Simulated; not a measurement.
# Si2LaPt2Te2Mg4, a composed functional: a self-consistent calculation at fixed positions

Program: an electronic-structure code (development build), plane waves with its own PAW datasets. The cell is a stack of two films. It was generated, and needn't be a real material.

## Input

Lengths are in Å, energies in eV and positions fractional. Keys for the starting density, mixing and convergence are left out.

```yaml
crystal:
  lattice:
    - [4.750562, -0.041025, -0.051449]
    - [2.332335, 4.810105, -0.089135]
    - [-0.139233, -0.163925, 12.117924]
  atoms:
    - { symbol: Si, position: [0.690406, 0.966641, 0.090381] }
    - { symbol: Si, position: [0.916064, 0.54471, 0.163452] }
    - { symbol: La, position: [0.224388, 0.899798, 0.289256] }
    - { symbol: Pt, position: [0.485339, 0.340456, 0.198087] }
    - { symbol: Pt, position: [0.076392, 0.177493, 0.034449] }
    - { symbol: Te, position: [0.959213, 0.693081, 0.523768] }
    - { symbol: Te, position: [0.320257, 0.995782, 0.843063] }
    - { symbol: Mg, position: [0.321409, 0.995614, 0.604842] }
    - { symbol: Mg, position: [0.651283, 0.329404, 0.917428] }
    - { symbol: Mg, position: [0.688481, 0.297234, 0.448886] }
    - { symbol: Mg, position: [0.985723, 0.654334, 0.751057] }
kpoints:
  mp_grid: { grid: [4, 4, 2], shift: [0.0, 0.5, 0.0] }
magnetization:
  spin_polarized: false
scf:
  occupations: { method: fermi_dirac, width: 0.1072 }
  lower_state_search: "off"
hamiltonian:
  pseudopotentials: { kind: paw }
  xc: { exchange: r2scan, correlation: pbe }
basis:
  ecutwfc: 500
```

## Result

- Free energy: -54309.1180 eV per cell, -4937.1925 eV per atom (its zero depends on the PAW datasets)
- Energy extrapolated to zero smearing: -54309.0189 eV per cell
- Valence electrons: 127
- k-points at the start of the run: 16
- Spin: not polarised

Electrons near each atom are the smooth valence density's integral over a sphere (radii in Å: Si 1.40, La 1.40, Pt 1.40, Te 1.40, Mg 1.40). The spheres may overlap, only waves up to 11 Å⁻¹ are summed, and the values aren't ionic charges.

| Atom | Electrons |
|---|---|
| Si 1 | 3.73 |
| Si 2 | 3.64 |
| La 3 | 8.18 |
| Pt 4 | 17.18 |
| Pt 5 | 17.23 |
| Te 6 | 14.15 |
| Te 7 | 14.19 |
| Mg 8 | 8.80 |
| Mg 9 | 9.07 |
| Mg 10 | 8.79 |
| Mg 11 | 8.74 |

Long-wave Fourier components of the smooth valence density, as its integral over the cell times exp(-iG·r), in electrons:

| h k l | d, Å | Re | Im |
|---|---|---|---|
| 0 0 1 | 12.112 | 10.1 | -2.91 |
| 0 0 2 | 6.056 | 7.18 | -4.57 |
| 0 1 0 | 4.829 | 9.63 | -16.4 |
| 0 1 -1 | 4.528 | 23.8 | -36.9 |
| 0 1 1 | 4.444 | -10.9 | -16.2 |
| 1 0 0 | 4.292 | 3.94 | -11.1 |
| 1 1 0 | 4.232 | 3.16 | -5.22 |
| 1 0 -1 | 4.057 | -9.58 | -17.5 |
| 0 0 3 | 4.037 | -22.0 | 9.70 |
| 1 1 -1 | 4.035 | -5.90 | 1.59 |
| 1 0 1 | 4.035 | 0.04 | 2.82 |
| 1 1 1 | 3.956 | 15.1 | -34.4 |
| 0 1 -2 | 3.826 | 1.93 | -13.9 |
| 0 1 2 | 3.727 | 4.03 | -7.47 |

This state isn't known to be the ground state.
